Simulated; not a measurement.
# Rh2SrB2, r2SCAN: a self-consistent calculation at fixed positions

Program: an electronic-structure code (development build), plane waves with its own PAW datasets. The cell is a known structure type with other elements put in, then strained and with its atoms displaced. It was generated, and needn't be a real material.

## Input

Lengths are in Å, energies in eV and positions fractional. Keys for the starting density, mixing and convergence are left out.

```yaml
crystal:
  lattice:
    - [0.06673, 3.779321, 0.00261]
    - [3.731008, 0.06673, -0.014917]
    - [1.920301, 1.919275, -5.516111]
  atoms:
    - { symbol: Rh, position: [0.754453, 0.255648, 0.491345] }
    - { symbol: Rh, position: [0.253667, 0.748726, 0.504661] }
    - { symbol: Sr, position: [0.998651, 0.004313, 0.006734] }
    - { symbol: B, position: [0.313359, 0.314219, 0.366453] }
    - { symbol: B, position: [0.677343, 0.677841, 0.632216] }
kpoints:
  mp_grid: { grid: [5, 5, 3], shift: [0.0, 0.0, 0.5] }
magnetization:
  spin_polarized: false
scf:
  occupations: { method: gaussian, width: 0.0146 }
  lower_state_search: "off"
hamiltonian:
  pseudopotentials: { kind: paw }
  xc: r2scan
basis:
  ecutwfc: 500
```

## Result

- Free energy: -16701.2917 eV per cell, -3340.2583 eV per atom (its zero depends on the PAW datasets)
- Energy extrapolated to zero smearing: -16701.2915 eV per cell
- Valence electrons: 50
- k-points at the start of the run: 38
- Spin: not polarised

Electrons near each atom are the smooth valence density's integral over a sphere (radii in Å: Rh 1.40, Sr 1.40, B 1.15). The spheres may overlap, only waves up to 11 Å⁻¹ are summed, and the values aren't ionic charges.

| Atom | Electrons |
|---|---|
| Rh 1 | 17.10 |
| Rh 2 | 17.11 |
| Sr 3 | 8.04 |
| B 4 | 3.35 |
| B 5 | 3.33 |

Long-wave Fourier components of the smooth valence density, as its integral over the cell times exp(-iG·r), in electrons:

| h k l | d, Å | Re | Im |
|---|---|---|---|
| 0 0 1 | 5.510 | -25.0 | -0.70 |
| 1 0 0 | 3.575 | 4.17 | 0.00 |
| 1 0 1 | 3.572 | 5.13 | -0.25 |
| 0 1 1 | 3.541 | 3.62 | -0.42 |
| 0 1 0 | 3.524 | 3.51 | -0.18 |
| 0 0 2 | 2.755 | 23.3 | 0.16 |
| 1 1 1 | 2.702 | -13.1 | 0.43 |
| 1 0 -1 | 2.635 | 5.11 | 0.28 |
| 1 0 2 | 2.631 | 4.37 | -0.22 |
| 0 1 2 | 2.627 | 7.03 | -0.35 |
| 1 -1 0 | 2.608 | -12.8 | 0.37 |
| 0 1 -1 | 2.607 | 7.03 | 0.07 |
| 1 1 2 | 2.431 | 19.6 | -0.69 |
| 1 1 0 | 2.422 | 19.6 | -0.83 |

This state isn't known to be the ground state.
